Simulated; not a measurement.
# GdPd2V3, PBE: a self-consistent calculation at fixed positions

Program: an electronic-structure code (development build), plane waves with its own PAW datasets. The cell is a known structure type with other elements put in, then strained and with its atoms displaced. It was generated, and needn't be a real material.

## Input

Lengths are in Å, energies in eV and positions fractional. Keys for the starting density, mixing and convergence are left out.

```yaml
crystal:
  lattice:
    - [5.379441, -0.05264, 0.065897]
    - [-2.735308, 4.670825, -0.06763]
    - [0.051253, -0.031148, 4.200585]
  atoms:
    - { symbol: Gd, position: [0.997489, 0.992391, 0.028159], spin: 7.0 }
    - { symbol: Pd, position: [0.345047, 0.691273, 0.003668], spin: 1.0 }
    - { symbol: Pd, position: [0.632496, 0.322428, 0.976409], spin: 1.0 }
    - { symbol: V, position: [0.498416, 0.024701, 0.490957], spin: 2.0 }
    - { symbol: V, position: [0.524912, 0.515697, 0.484757], spin: 2.0 }
    - { symbol: V, position: [0.008266, 0.512058, 0.485244], spin: 2.0 }
kpoints:
  mp_grid: { grid: [4, 4, 4], shift: [0.0, 0.5, 0.5] }
magnetization:
  spin_polarized: true
scf:
  occupations: { method: fermi_dirac }
hamiltonian:
  pseudopotentials: { kind: paw }
  xc: pbe
basis:
  ecutwfc: 420
```

## Result

- Free energy: -32015.1943 eV per cell, -5335.8657 eV per atom (its zero depends on the PAW datasets)
- Energy extrapolated to zero smearing: -32015.0345 eV per cell
- Valence electrons: 93
- k-points at the start of the run: 32
- Spin: collinear
- Total spin moment of the cell: about 7.2 μB

Electrons near each atom are the smooth valence density's integral over a sphere (radii in Å: Gd 1.40, Pd 1.40, V 1.40). The spheres may overlap, only waves up to 11 Å⁻¹ are summed, and the values aren't ionic charges. The spin moments are the program's own, from other spheres that don't overlap.

| Atom | Electrons | Spin moment, μB |
|---|---|---|
| Gd 1 | 15.71 | 7.00 |
| Pd 2 | 17.52 | -0.01 |
| Pd 3 | 17.59 | 0.00 |
| V 4 | 12.37 | -0.41 |
| V 5 | 12.29 | -0.71 |
| V 6 | 12.24 | 1.12 |

Long-wave Fourier components of the smooth valence density, as its integral over the cell times exp(-iG·r), in electrons:

| h k l | d, Å | Re | Im |
|---|---|---|---|
| 1 -1 0 | 4.693 | -10.5 | -4.70 |
| 0 1 0 | 4.644 | -8.68 | 1.39 |
| 1 0 0 | 4.615 | -14.9 | -0.08 |
| 0 0 1 | 4.199 | 10.9 | -3.04 |
| 1 -1 1 | 3.175 | 9.65 | -1.30 |
| 0 1 -1 | 3.137 | 7.60 | 2.32 |
| 1 0 1 | 3.127 | 2.88 | -4.23 |
| 0 1 1 | 3.092 | 11.5 | -0.54 |
| 1 -1 -1 | 3.086 | 6.13 | 2.54 |
| 1 0 -1 | 3.085 | 5.68 | 0.60 |
| 1 -2 0 | 2.706 | 23.1 | 0.64 |
| 2 -1 0 | 2.689 | 22.3 | 6.81 |
| 1 1 0 | 2.661 | 21.9 | 1.31 |
| 2 -2 0 | 2.347 | 18.0 | -1.08 |

This state isn't known to be the ground state.
